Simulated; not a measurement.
# V2, r2SCAN +U: a self-consistent calculation at fixed positions

Program: an electronic-structure code (development build), plane waves with its own PAW datasets. The cell is a known structure type with other elements put in, at an estimated volume. It was generated, and needn't be a real material.

## Input

Lengths are in Å, energies in eV and positions fractional. Keys for the starting density, mixing and convergence are left out.

```yaml
crystal:
  lattice:
    - [1.93463, 1.93463, 3.86926]
    - [3.86926, 1.93463, 1.93463]
    - [1.93463, 3.86926, 1.93463]
  atoms:
    - { symbol: V, position: [0.0, 0.0, 0.0], spin: 2.0 }
    - { symbol: V, position: [0.5, 0.5, 0.5], spin: 2.0 }
kpoints:
  mp_grid: { grid: [8, 8, 8], shift: [0.0, 0.0, 0.0] }
magnetization:
  spin_polarized: true
scf:
  occupations: { method: fermi_dirac, width: 0.0658 }
hamiltonian:
  pseudopotentials: { kind: paw }
  xc: r2scan
  hubbard:
    projectors: all-electron-ortho-atomic
    sites: [{ species: V, l: d, u_eff: 5.61 }]
basis:
  ecutwfc: 500
```

## Result

- Free energy: -5826.3849 eV per cell, -2913.1925 eV per atom (its zero depends on the PAW datasets)
- Energy extrapolated to zero smearing: -5826.3849 eV per cell
- Valence electrons: 26
- k-points at the start of the run: 260 (the crystal's symmetry wasn't imposed)
- Spin: collinear
- Total spin moment of the cell: about 0.0 μB

Electrons near each atom are the smooth valence density's integral over a sphere (radii in Å: V 1.40). The spheres may overlap, only waves up to 11 Å⁻¹ are summed, and the values aren't ionic charges. The spin moments are the program's own, from other spheres that don't overlap.

| Atom | Electrons | Spin moment, μB |
|---|---|---|
| V 1 | 12.35 | -2.92 |
| V 2 | 12.35 | 2.92 |

Long-wave Fourier components of the smooth valence density, as its integral over the cell times exp(-iG·r), in electrons:

| h k l | d, Å | Re | Im |
|---|---|---|---|
| 0 1 1 | 2.234 | 13.0 | 0.00 |
| 1 0 1 | 2.234 | 13.0 | 0.00 |
| 1 1 0 | 2.234 | 13.0 | 0.00 |
| 2 2 2 | 2.234 | 12.8 | 0.00 |
| 2 1 1 | 1.935 | 11.2 | 0.00 |
| 1 1 2 | 1.935 | 11.2 | 0.00 |
| 1 2 1 | 1.935 | 11.2 | 0.00 |
| 1 0 -1 | 1.368 | 6.42 | 0.00 |
| 1 -1 0 | 1.368 | 6.42 | 0.00 |
| 0 1 -1 | 1.368 | 6.42 | 0.00 |
| 2 3 3 | 1.368 | 6.35 | 0.00 |
| 3 2 3 | 1.368 | 6.35 | 0.00 |
| 3 3 2 | 1.368 | 6.35 | 0.00 |
| 2 0 0 | 1.167 | 4.08 | 0.00 |

This state isn't known to be the ground state.
